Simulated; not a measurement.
# Gd3Pd3Cd3, PBE: a self-consistent calculation at fixed positions

Program: an electronic-structure code (development build), plane waves with its own PAW datasets. The cell is disordered. It was generated, and needn't be a real material.

## Input

Lengths are in Å, energies in eV and positions fractional. Keys for the starting density, mixing and convergence are left out.

```yaml
crystal:
  lattice:
    - [6.709223, -0.354152, -1.274141]
    - [0.293511, 4.587808, -1.170412]
    - [-0.350137, 0.565167, 6.657509]
  atoms:
    - { symbol: Gd, position: [0.567409, 0.995688, 0.285342] }
    - { symbol: Gd, position: [0.905018, 0.497029, 0.387751] }
    - { symbol: Gd, position: [0.194573, 0.549216, 0.859977] }
    - { symbol: Pd, position: [0.209895, 0.040094, 0.4635] }
    - { symbol: Pd, position: [0.444528, 0.024395, 0.835802] }
    - { symbol: Pd, position: [0.762069, 0.660366, 0.969267] }
    - { symbol: Cd, position: [0.914435, 0.060509, 0.659572] }
    - { symbol: Cd, position: [0.060958, 0.102192, 0.069271] }
    - { symbol: Cd, position: [0.315059, 0.51997, 0.314394] }
kpoints:
  mp_grid: { grid: [3, 4, 3], shift: [0.0, 0.0, 0.0] }
magnetization:
  spin_polarized: false
scf:
  occupations: { method: fermi_dirac }
  lower_state_search: "off"
hamiltonian:
  pseudopotentials: { kind: paw }
  xc: pbe
basis:
  ecutwfc: 420
```

## Result

- Free energy: -73658.3444 eV per cell, -8184.2605 eV per atom (its zero depends on the PAW datasets)
- Energy extrapolated to zero smearing: -73657.0690 eV per cell
- Valence electrons: 168
- k-points at the start of the run: 19
- Spin: not polarised

Electrons near each atom are the smooth valence density's integral over a sphere (radii in Å: Gd 1.40, Pd 1.40, Cd 1.40). The spheres may overlap, only waves up to 11 Å⁻¹ are summed, and the values aren't ionic charges.

| Atom | Electrons |
|---|---|
| Gd 1 | 15.95 |
| Gd 2 | 16.00 |
| Gd 3 | 15.92 |
| Pd 4 | 17.43 |
| Pd 5 | 17.19 |
| Pd 6 | 17.11 |
| Cd 7 | 18.98 |
| Cd 8 | 18.97 |
| Cd 9 | 18.98 |

Long-wave Fourier components of the smooth valence density, as its integral over the cell times exp(-iG·r), in electrons:

| h k l | d, Å | Re | Im |
|---|---|---|---|
| 1 0 0 | 6.636 | 19.3 | -18.8 |
| 0 0 1 | 6.411 | 2.69 | -8.91 |
| 1 0 -1 | 5.272 | 0.91 | -1.54 |
| 0 1 0 | 4.676 | 20.3 | -3.13 |
| 1 0 1 | 4.149 | -8.55 | 13.3 |
| 0 1 -1 | 4.100 | -3.37 | -4.72 |
| 1 1 0 | 3.854 | -16.8 | -10.2 |
| 1 -1 0 | 3.792 | 4.85 | 12.8 |
| 1 1 -1 | 3.779 | -8.20 | -6.35 |
| 0 1 1 | 3.522 | -5.27 | 23.9 |
| 2 0 0 | 3.318 | -3.40 | 11.8 |
| 2 0 -1 | 3.278 | 12.1 | -20.6 |
| 1 -1 -1 | 3.273 | 7.02 | 1.63 |
| 1 -1 1 | 3.255 | 12.1 | 0.98 |

This state isn't known to be the ground state.
